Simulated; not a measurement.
# H8Ga2Na2, a composed functional: a self-consistent calculation at fixed positions

Program: an electronic-structure code (development build), plane waves with its own PAW datasets. The cell is a crystal's, with a point defect. It was generated, and needn't be a real material. It carries a charge of -1 e.

## Input

Lengths are in Å, energies in eV and positions fractional. Keys for the starting density, mixing and convergence are left out.

```yaml
crystal:
  lattice:
    - [3.537334, 3.268686, 0.027712]
    - [3.52379, -3.253955, 0.023599]
    - [-0.051469, -0.004488, -7.061567]
  atoms:
    - { symbol: H, position: [0.212886, 0.204421, 0.764004] }
    - { symbol: H, position: [0.807827, 0.794389, 0.261961] }
    - { symbol: Ga, position: [0.234893, 0.17444, 0.246647] }
    - { symbol: H, position: [0.77485, 0.817385, 0.758659] }
    - { symbol: H, position: [0.711351, 0.288061, 0.567541] }
    - { symbol: H, position: [0.332038, 0.671161, 0.080647] }
    - { symbol: H, position: [0.326835, 0.717983, 0.419685] }
    - { symbol: H, position: [0.674182, 0.310759, 0.946945] }
    - { symbol: Na, position: [0.35574, 0.627016, 0.740293] }
    - { symbol: Na, position: [0.63853, 0.33234, 0.257739] }
    - { symbol: H, position: [0.850761, 0.146626, 0.740324] }
    - { symbol: Ga, position: [0.14025, 0.849653, 0.274245] }
kpoints:
  mp_grid: { grid: [4, 4, 3], shift: [0.5, 0.0, 0.0] }
magnetization:
  spin_polarized: false
scf:
  occupations: { method: fermi_dirac }
  lower_state_search: "off"
hamiltonian:
  pseudopotentials: { kind: paw }
  xc: { exchange: r2scan, correlation: pbesol }
total_charge: -1
basis:
  ecutwfc: 500
```

## Result

- Free energy: -10683.8715 eV per cell, -890.3226 eV per atom (its zero depends on the PAW datasets)
- Energy extrapolated to zero smearing: -10683.8200 eV per cell
- Valence electrons: 53
- k-points at the start of the run: 24
- Spin: not polarised

Electrons near each atom are the smooth valence density's integral over a sphere (radii in Å: H 0.66, Ga 1.40, Na 1.40). The spheres may overlap, only waves up to 11 Å⁻¹ are summed, and the values aren't ionic charges.

| Atom | Electrons |
|---|---|
| H 1 | 0.57 |
| H 2 | 0.66 |
| Ga 3 | 13.40 |
| H 4 | 0.57 |
| H 5 | 0.58 |
| H 6 | 0.59 |
| H 7 | 0.74 |
| H 8 | 0.56 |
| Na 9 | 8.22 |
| Na 10 | 8.63 |
| H 11 | 0.40 |
| Ga 12 | 14.00 |

Long-wave Fourier components of the smooth valence density, as the integral over the cell of the density times exp(-iG·r), in electrons:

| h k l | d, Å | Re | Im |
|---|---|---|---|
| 0 0 1 | 7.061 | -2.37 | -21.8 |
| 1 0 0 | 4.801 | -2.05 | -17.8 |
| 0 1 0 | 4.781 | 2.54 | -2.14 |
| 1 0 -1 | 3.990 | 7.26 | 7.55 |
| 0 1 -1 | 3.975 | 9.02 | 9.71 |
| 1 0 1 | 3.950 | -8.64 | -5.64 |
| 0 1 1 | 3.943 | -10.3 | -12.8 |
| 0 0 2 | 3.530 | -34.3 | 2.53 |
| 1 1 0 | 3.530 | 17.2 | -2.23 |
| 1 -1 0 | 3.261 | 3.16 | -11.6 |
| 1 1 -1 | 3.176 | 1.33 | 1.70 |
| 1 1 1 | 3.139 | -6.02 | -1.88 |
| 1 -1 -1 | 2.962 | 25.7 | 5.06 |
| 1 -1 1 | 2.959 | -23.6 | -3.05 |

This state isn't known to be the ground state.
